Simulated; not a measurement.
# NGeCa3, PBE: a self-consistent calculation at fixed positions

Program: an electronic-structure code (development build), plane waves with its own PAW datasets. The cell matches entry 1527231 of the Crystallography Open Database, at 0.991 times its volume per atom.

## Input

Lengths are in Å, energies in eV and positions fractional. Keys for the starting density, mixing and convergence are left out.

```yaml
crystal:
  lattice:
    - [4.742134, 0.0, 0.0]
    - [0.0, 4.742134, 0.0]
    - [0.0, 0.0, 4.742134]
  atoms:
    - { symbol: "N", position: [0.5, 0.5, 0.5] }
    - { symbol: Ge, position: [0.0, 0.0, 0.0] }
    - { symbol: Ca, position: [0.0, 0.5, 0.5] }
    - { symbol: Ca, position: [0.5, 0.0, 0.5] }
    - { symbol: Ca, position: [0.5, 0.5, 0.0] }
kpoints:
  mp_grid: { grid: [4, 4, 4], shift: [0.0, 0.0, 0.0] }
magnetization:
  spin_polarized: false
scf:
  occupations: { method: fermi_dirac }
  lower_state_search: "off"
hamiltonian:
  pseudopotentials: { kind: paw }
  xc: pbe
basis:
  ecutwfc: 420
```

## Result

- Free energy: -10133.2899 eV per cell, -2026.6580 eV per atom (its zero depends on the PAW datasets)
- Energy extrapolated to zero smearing: -10133.2458 eV per cell
- Valence electrons: 49
- k-points at the start of the run: 10
- Spin: not polarised

Electrons near each atom are the smooth valence density's integral over a sphere (radii in Å: N 1.02, Ge 1.40, Ca 1.40). The spheres may overlap, only waves up to 11 Å⁻¹ are summed, and the values aren't ionic charges.

| Atom | Electrons |
|---|---|
| N 1 | 4.80 |
| Ge 2 | 12.76 |
| Ca 3 | 8.62 |
| Ca 4 | 8.62 |
| Ca 5 | 8.62 |

Long-wave Fourier components of the smooth valence density, as its integral over the cell times exp(-iG·r), in electrons:

| h k l | d, Å | Re | Im |
|---|---|---|---|
| 0 0 1 | 4.742 | -0.21 | 0.00 |
| 0 1 0 | 4.742 | -0.21 | 0.00 |
| 1 0 0 | 4.742 | -0.21 | 0.00 |
| 0 1 1 | 3.353 | 8.09 | 0.00 |
| 0 1 -1 | 3.353 | 8.09 | 0.00 |
| 1 0 1 | 3.353 | 8.09 | 0.00 |
| 1 0 -1 | 3.353 | 8.09 | 0.00 |
| 1 1 0 | 3.353 | 8.09 | 0.00 |
| 1 -1 0 | 3.353 | 8.09 | 0.00 |
| 1 1 1 | 2.738 | 21.4 | 0.00 |
| 1 1 -1 | 2.738 | 21.4 | 0.00 |
| 1 -1 1 | 2.738 | 21.4 | 0.00 |
| 1 -1 -1 | 2.738 | 21.4 | 0.00 |
| 0 0 2 | 2.371 | 24.5 | 0.00 |

This state isn't known to be the ground state.
